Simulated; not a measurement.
# Sn2Ca4Co2S8, r2SCAN: a self-consistent calculation at fixed positions

Program: an electronic-structure code (development build), plane waves with its own PAW datasets. The cell is a crystal's, with a point defect. It was generated, and needn't be a real material.

## Input

Lengths are in Å, energies in eV and positions fractional. Keys for the starting density, mixing and convergence are left out.

```yaml
crystal:
  lattice:
    - [6.798967, 0.001721, -0.00941]
    - [0.001823, 7.204216, -0.007288]
    - [-0.010001, -0.008613, 8.483916]
  atoms:
    - { symbol: Sn, position: [0.2432, 0.135009, 0.455321] }
    - { symbol: Ca, position: [0.76921, 0.804804, 0.943974] }
    - { symbol: Ca, position: [0.324086, 0.663772, 0.242003] }
    - { symbol: Ca, position: [0.823719, 0.302919, 0.697376] }
    - { symbol: Co, position: [0.7694, 0.320582, 0.216046] }
    - { symbol: Co, position: [0.336881, 0.677534, 0.733219] }
    - { symbol: Ca, position: [0.345853, 0.164238, 0.950611] }
    - { symbol: Sn, position: [0.794814, 0.829556, 0.410687] }
    - { symbol: S, position: [0.44307, 0.321055, 0.173371] }
    - { symbol: S, position: [0.955285, 0.679756, 0.703121] }
    - { symbol: S, position: [0.950928, 0.218566, 0.955955] }
    - { symbol: S, position: [0.389217, 0.854557, 0.466821] }
    - { symbol: S, position: [0.392837, 0.841577, 0.962538] }
    - { symbol: S, position: [0.927273, 0.187053, 0.479298] }
    - { symbol: S, position: [0.409396, 0.333571, 0.675628] }
    - { symbol: S, position: [0.901616, 0.661132, 0.200904] }
kpoints:
  mp_grid: { grid: [3, 3, 2], shift: [0.0, 0.5, 0.0] }
magnetization:
  spin_polarized: false
scf:
  occupations: { method: fermi_dirac }
  lower_state_search: "off"
hamiltonian:
  pseudopotentials: { kind: paw }
  xc: r2scan
basis:
  ecutwfc: 500
```

## Result

- Free energy: -36881.7317 eV per cell, -2305.1082 eV per atom (its zero depends on the PAW datasets)
- Energy extrapolated to zero smearing: -36881.4839 eV per cell
- Valence electrons: 150
- k-points at the start of the run: 10
- Spin: not polarised

Electrons near each atom are the smooth valence density's integral over a sphere (radii in Å: Sn 1.40, Ca 1.40, Co 1.39, S 1.32). The spheres may overlap, only waves up to 11 Å⁻¹ are summed, and the values aren't ionic charges.

| Atom | Electrons |
|---|---|
| Sn 1 | 12.47 |
| Ca 2 | 8.54 |
| Ca 3 | 8.56 |
| Ca 4 | 8.90 |
| Co 5 | 16.16 |
| Co 6 | 16.13 |
| Ca 7 | 8.85 |
| Sn 8 | 12.24 |
| S 9 | 5.47 |
| S 10 | 5.27 |
| S 11 | 5.34 |
| S 12 | 5.55 |
| S 13 | 5.54 |
| S 14 | 5.73 |
| S 15 | 5.32 |
| S 16 | 5.50 |

Long-wave Fourier components of the smooth valence density, as its integral over the cell times exp(-iG·r), in electrons:

| h k l | d, Å | Re | Im |
|---|---|---|---|
| 0 0 1 | 8.484 | -6.68 | -3.56 |
| 0 1 0 | 7.204 | -0.54 | -0.22 |
| 1 0 0 | 6.799 | -4.55 | 0.29 |
| 0 1 -1 | 5.497 | 3.95 | -0.18 |
| 0 1 1 | 5.486 | -17.4 | -2.92 |
| 1 0 -1 | 5.312 | -24.9 | 8.66 |
| 1 0 1 | 5.299 | 11.2 | 0.97 |
| 1 1 0 | 4.946 | 9.49 | -12.0 |
| 1 -1 0 | 4.943 | -6.76 | 2.70 |
| 1 1 -1 | 4.279 | 0.30 | 0.63 |
| 1 -1 -1 | 4.272 | 5.28 | -0.84 |
| 1 -1 1 | 4.270 | -19.0 | -4.76 |
| 1 1 1 | 4.267 | -1.51 | 5.28 |
| 0 0 2 | 4.242 | -12.1 | 4.72 |

This state isn't known to be the ground state.
